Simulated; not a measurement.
# NaBr6TbCs2, PBE: a self-consistent calculation at fixed positions

Program: an electronic-structure code (development build), plane waves with its own PAW datasets. The cell is a known structure type with other elements put in, at an estimated volume. It was generated, and needn't be a real material.

## Input

Lengths are in Å, energies in eV and positions fractional. Keys for the starting density, mixing and convergence are left out.

```yaml
crystal:
  lattice:
    - [0.0, 5.74483027, 5.74483027]
    - [5.74483027, 0.0, 5.74483027]
    - [5.74483027, 5.74483027, 0.0]
  atoms:
    - { symbol: Na, position: [0.5, 0.5, 0.5] }
    - { symbol: Br, position: [0.7554, 0.2446, 0.2446] }
    - { symbol: Br, position: [0.2446, 0.7554, 0.2446] }
    - { symbol: Br, position: [0.2446, 0.7554, 0.7554] }
    - { symbol: Br, position: [0.7554, 0.2446, 0.7554] }
    - { symbol: Br, position: [0.2446, 0.2446, 0.7554] }
    - { symbol: Br, position: [0.7554, 0.7554, 0.2446] }
    - { symbol: Tb, position: [0.0, 0.0, 0.0] }
    - { symbol: Cs, position: [0.25, 0.25, 0.25] }
    - { symbol: Cs, position: [0.75, 0.75, 0.75] }
kpoints:
  mp_grid: { grid: [3, 3, 3], shift: [0.0, 0.0, 0.0] }
magnetization:
  spin_polarized: true
scf:
  occupations: { method: fermi_dirac }
hamiltonian:
  pseudopotentials: { kind: paw }
  xc: pbe
basis:
  ecutwfc: 420
```

## Result

- Free energy: -39489.2619 eV per cell, -3948.9262 eV per atom (its zero depends on the PAW datasets)
- Energy extrapolated to zero smearing: -39489.2161 eV per cell
- Valence electrons: 88
- k-points at the start of the run: 4
- Spin: collinear
- Total spin moment of the cell: about 6.0 μB

Electrons near each atom are the smooth valence density's integral over a sphere (radii in Å: Na 1.40, Br 1.40, Tb 1.40, Cs 1.40). The spheres may overlap, only waves up to 11 Å⁻¹ are summed, and the values aren't ionic charges. The spin moments are the program's own, from other spheres that don't overlap.

| Atom | Electrons | Spin moment, μB |
|---|---|---|
| Na 1 | 8.23 | 0.00 |
| Br 2 | 6.11 | 0.01 |
| Br 3 | 6.11 | 0.01 |
| Br 4 | 6.11 | 0.01 |
| Br 5 | 6.11 | 0.01 |
| Br 6 | 6.11 | 0.01 |
| Br 7 | 6.11 | 0.01 |
| Tb 8 | 16.66 | 5.86 |
| Cs 9 | 6.67 | 0.00 |
| Cs 10 | 6.67 | 0.00 |

Long-wave Fourier components of the smooth valence density, as its integral over the cell times exp(-iG·r), in electrons:

| h k l | d, Å | Re | Im |
|---|---|---|---|
| 0 0 1 | 6.634 | 9.60 | 0.00 |
| 0 1 0 | 6.634 | 9.60 | 0.00 |
| 1 0 0 | 6.634 | 9.60 | 0.00 |
| 1 1 1 | 6.634 | 9.60 | 0.00 |
| 0 1 1 | 5.745 | 22.4 | 0.00 |
| 1 0 1 | 5.745 | 22.4 | 0.00 |
| 1 1 0 | 5.745 | 22.4 | 0.00 |
| 0 1 -1 | 4.062 | 21.8 | 0.00 |
| 1 0 -1 | 4.062 | 21.8 | 0.00 |
| 1 1 2 | 4.062 | 21.8 | 0.00 |
| 1 2 1 | 4.062 | 21.8 | 0.00 |
| 1 -1 0 | 4.062 | 21.8 | 0.00 |
| 2 1 1 | 4.062 | 21.8 | 0.00 |
| 0 1 2 | 3.464 | 5.42 | 0.00 |

This state isn't known to be the ground state. An open f shell has many self-consistent states, and a run often ends in a higher one.
